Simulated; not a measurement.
# NbO6Ba2Tb, r2SCAN: a self-consistent calculation at fixed positions

Program: an electronic-structure code (development build), plane waves with its own PAW datasets. The cell matches entry 1528501 of the Crystallography Open Database, at 0.985 times its volume per atom.

## Input

Lengths are in Å, energies in eV and positions fractional. Keys for the starting density, mixing and convergence are left out.

```yaml
crystal:
  lattice:
    - [0.0, 5.954543, 0.0]
    - [5.954543, 0.0, 0.0]
    - [2.977272, 2.977272, -4.219796]
  atoms:
    - { symbol: Nb, position: [0.5, 0.5, 0.0] }
    - { symbol: O, position: [0.292, 0.242, 0.0] }
    - { symbol: O, position: [0.242, 0.708, 0.0] }
    - { symbol: O, position: [0.708, 0.758, 0.0] }
    - { symbol: O, position: [0.758, 0.292, 0.0] }
    - { symbol: Ba, position: [0.75, 0.25, 0.5] }
    - { symbol: Ba, position: [0.25, 0.75, 0.5] }
    - { symbol: O, position: [0.271, 0.271, 0.458] }
    - { symbol: O, position: [0.729, 0.729, 0.542] }
    - { symbol: Tb, position: [0.0, 0.0, 0.0] }
kpoints:
  mp_grid: { grid: [4, 4, 4], shift: [0.0, 0.0, 0.0] }
magnetization:
  spin_polarized: false
scf:
  occupations: { method: fermi_dirac, width: 0.0296 }
  lower_state_search: standard
hamiltonian:
  pseudopotentials: { kind: paw }
  xc: r2scan
basis:
  ecutwfc: 500
```

## Result

- Free energy: -29872.9087 eV per cell, -2987.2909 eV per atom (its zero depends on the PAW datasets)
- Energy extrapolated to zero smearing: -29872.9087 eV per cell
- Valence electrons: 88
- k-points at the start of the run: 36 (the crystal's symmetry wasn't imposed)
- Spin: not polarised

Electrons near each atom are the smooth valence density's integral over a sphere (radii in Å: Nb 1.40, O 0.95, Ba 1.40, Tb 1.40). The spheres may overlap, only waves up to 11 Å⁻¹ are summed, and the values aren't ionic charges.

| Atom | Electrons |
|---|---|
| Nb 1 | 12.27 |
| O 2 | 5.76 |
| O 3 | 5.77 |
| O 4 | 5.76 |
| O 5 | 5.77 |
| Ba 6 | 7.36 |
| Ba 7 | 7.36 |
| O 8 | 5.78 |
| O 9 | 5.78 |
| Tb 10 | 16.98 |

Long-wave Fourier components of the smooth valence density, as the integral over the cell of the density times exp(-iG·r), in electrons:

| h k l | d, Å | Re | Im |
|---|---|---|---|
| 0 1 1 | 4.865 | 1.77 | 0.00 |
| 1 0 1 | 4.865 | 1.77 | 0.00 |
| 0 1 0 | 4.865 | 1.77 | 0.00 |
| 1 0 0 | 4.865 | 1.77 | 0.00 |
| 0 0 1 | 4.220 | 23.1 | 0.00 |
| 1 -1 0 | 4.210 | 22.4 | 0.00 |
| 1 1 1 | 4.210 | 22.4 | 0.00 |
| 1 1 2 | 2.981 | 15.8 | 0.00 |
| 1 -1 1 | 2.981 | 15.8 | 0.00 |
| 1 -1 -1 | 2.981 | 15.8 | 0.00 |
| 1 1 0 | 2.981 | 15.8 | 0.00 |
| 0 2 1 | 2.977 | 17.0 | 0.00 |
| 2 0 1 | 2.977 | 17.0 | 0.00 |
| 0 1 2 | 2.544 | 6.08 | 0.00 |

This state isn't known to be the ground state. Spin polarisation was switched off, and a magnetic state may lie much lower.
